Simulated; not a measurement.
# Dy2Pd4Si4, r2SCAN: a self-consistent calculation at fixed positions

Program: an electronic-structure code (development build), plane waves with its own PAW datasets. The cell is disordered. It was generated, and needn't be a real material.

## Input

Lengths are in Å, energies in eV and positions fractional. Keys for the starting density, mixing and convergence are left out.

```yaml
crystal:
  lattice:
    - [5.3656, 0.808368, 0.704144]
    - [0.876072, 5.777987, -1.298348]
    - [0.707578, -0.371811, 6.363464]
  atoms:
    - { symbol: Dy, position: [0.72785, 0.862243, 0.035768] }
    - { symbol: Dy, position: [0.5865, 0.369133, 0.955416] }
    - { symbol: Pd, position: [0.221103, 0.502742, 0.728179] }
    - { symbol: Pd, position: [0.038082, 0.721737, 0.472936] }
    - { symbol: Pd, position: [0.046906, 0.156068, 0.551467] }
    - { symbol: Pd, position: [0.594296, 0.066525, 0.522402] }
    - { symbol: Si, position: [0.33904, 0.296432, 0.326607] }
    - { symbol: Si, position: [0.76888, 0.550585, 0.285322] }
    - { symbol: Si, position: [0.639063, 0.612679, 0.651748] }
    - { symbol: Si, position: [0.030234, 0.148284, 0.16789] }
kpoints:
  mp_grid: { grid: [4, 4, 3], shift: [0.5, 0.0, 0.5] }
magnetization:
  spin_polarized: false
scf:
  occupations: { method: methfessel_paxton, width: 0.0174 }
hamiltonian:
  pseudopotentials: { kind: paw }
  xc: r2scan
basis:
  ecutwfc: 500
```

## Result

- Free energy: -51726.0131 eV per cell, -5172.6013 eV per atom (its zero depends on the PAW datasets)
- Energy extrapolated to zero smearing: -51726.0132 eV per cell
- Valence electrons: 128
- k-points at the start of the run: 24
- Spin: not polarised

Electrons near each atom are the smooth valence density's integral over a sphere (radii in Å: Dy 1.40, Pd 1.40, Si 1.40). The spheres may overlap, only waves up to 11 Å⁻¹ are summed, and the values aren't ionic charges.

| Atom | Electrons |
|---|---|
| Dy 1 | 18.06 |
| Dy 2 | 18.10 |
| Pd 3 | 17.55 |
| Pd 4 | 17.56 |
| Pd 5 | 17.54 |
| Pd 6 | 17.44 |
| Si 7 | 3.88 |
| Si 8 | 3.83 |
| Si 9 | 3.54 |
| Si 10 | 3.43 |

Long-wave Fourier components of the smooth valence density, as its integral over the cell times exp(-iG·r), in electrons:

| h k l | d, Å | Re | Im |
|---|---|---|---|
| 0 0 1 | 5.888 | -17.6 | 15.8 |
| 0 1 0 | 5.453 | 0.19 | -5.40 |
| 1 0 0 | 5.019 | 2.94 | 12.2 |
| 0 1 -1 | 4.897 | -23.4 | 18.2 |
| 1 0 1 | 4.598 | -14.5 | 21.2 |
| 1 1 0 | 4.527 | -4.67 | 35.7 |
| 1 1 1 | 3.600 | -2.54 | 2.60 |
| 1 1 -1 | 3.578 | 13.1 | -8.17 |
| 0 1 1 | 3.466 | -4.69 | -10.3 |
| 1 -1 1 | 3.436 | 7.20 | -4.72 |
| 1 0 -1 | 3.337 | -37.2 | 22.1 |
| 1 -1 0 | 3.196 | 5.26 | 6.49 |
| 0 1 -2 | 3.050 | 27.7 | 12.8 |
| 1 0 2 | 2.980 | -1.93 | 21.7 |

This state isn't known to be the ground state.
